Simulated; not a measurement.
# Pt8Yb6, PBE: a self-consistent calculation at fixed positions

Program: an electronic-structure code (development build), plane waves with its own PAW datasets. The cell is strained, with displaced atoms. It was generated, and needn't be a real material.

## Input

Lengths are in Å, energies in eV and positions fractional. Keys for the starting density, mixing and convergence are left out.

```yaml
crystal:
  lattice:
    - [6.464861, 3.582251, 1.888959]
    - [-6.691392, 3.980945, 1.876406]
    - [0.232014, -7.69412, 2.142303]
  atoms:
    - { symbol: Pt, position: [0.004267, 0.9919, 0.999207] }
    - { symbol: Pt, position: [0.573848, 0.254544, 0.119217] }
    - { symbol: Pt, position: [0.024985, 0.554949, 0.217024] }
    - { symbol: Pt, position: [0.214974, 0.050917, 0.561657] }
    - { symbol: Pt, position: [0.44444, 0.747386, 0.91627] }
    - { symbol: Pt, position: [0.987948, 0.509959, 0.839512] }
    - { symbol: Pt, position: [0.837639, 0.975987, 0.480701] }
    - { symbol: Yb, position: [0.293008, 0.407971, 0.042669] }
    - { symbol: Yb, position: [0.04668, 0.313059, 0.441336] }
    - { symbol: Yb, position: [0.370584, 1.0, 0.230983] }
    - { symbol: Yb, position: [0.728607, 0.596231, 0.97358] }
    - { symbol: Yb, position: [0.013059, 0.759055, 0.61863] }
    - { symbol: Yb, position: [0.597388, 0.960241, 0.731088] }
    - { symbol: Pt, position: [0.515076, 0.479082, 0.486974] }
kpoints:
  mp_grid: { grid: [4, 4, 4], shift: [0.0, 0.0, 0.0] }
magnetization:
  spin_polarized: false
scf:
  occupations: { method: fermi_dirac }
  lower_state_search: "off"
hamiltonian:
  pseudopotentials: { kind: paw }
  xc: pbe
basis:
  ecutwfc: 420
```

## Result

- Free energy: -182965.3277 eV per cell, -13068.9520 eV per atom (its zero depends on the PAW datasets)
- Energy extrapolated to zero smearing: -182964.8153 eV per cell
- Valence electrons: 288
- k-points at the start of the run: 36
- Spin: not polarised

Electrons near each atom are the smooth valence density's integral over a sphere (radii in Å: Pt 1.40, Yb 1.40). The spheres may overlap, only waves up to 11 Å⁻¹ are summed, and the values aren't ionic charges.

| Atom | Electrons |
|---|---|
| Pt 1 | 17.02 |
| Pt 2 | 16.98 |
| Pt 3 | 17.02 |
| Pt 4 | 17.12 |
| Pt 5 | 17.00 |
| Pt 6 | 17.02 |
| Pt 7 | 17.06 |
| Yb 8 | 22.05 |
| Yb 9 | 22.12 |
| Yb 10 | 22.26 |
| Yb 11 | 22.18 |
| Yb 12 | 22.25 |
| Yb 13 | 22.00 |
| Pt 14 | 16.90 |

Long-wave Fourier components of the smooth valence density, as the integral over the cell of the density times exp(-iG·r), in electrons:

| h k l | d, Å | Re | Im |
|---|---|---|---|
| 0 1 -1 | 6.781 | 6.69 | 0.17 |
| 1 -1 0 | 6.569 | 5.70 | -12.1 |
| 1 0 -1 | 6.434 | -8.44 | -2.88 |
| 0 0 1 | 5.345 | 12.3 | 2.56 |
| 0 1 0 | 5.223 | -1.05 | 9.55 |
| 1 0 0 | 5.167 | 14.5 | -10.7 |
| 1 -1 1 | 4.204 | -17.8 | -2.43 |
| 1 -1 -1 | 4.090 | 8.69 | -9.14 |
| 1 1 -1 | 4.021 | -5.67 | -0.53 |
| 1 -2 1 | 3.902 | -2.80 | 3.50 |
| 1 1 -2 | 3.817 | 3.44 | -2.40 |
| 2 -1 -1 | 3.704 | -6.19 | -11.9 |
| 0 1 -2 | 3.607 | -26.0 | 10.1 |
| 1 0 -2 | 3.517 | 36.1 | -3.90 |

This state isn't known to be the ground state.
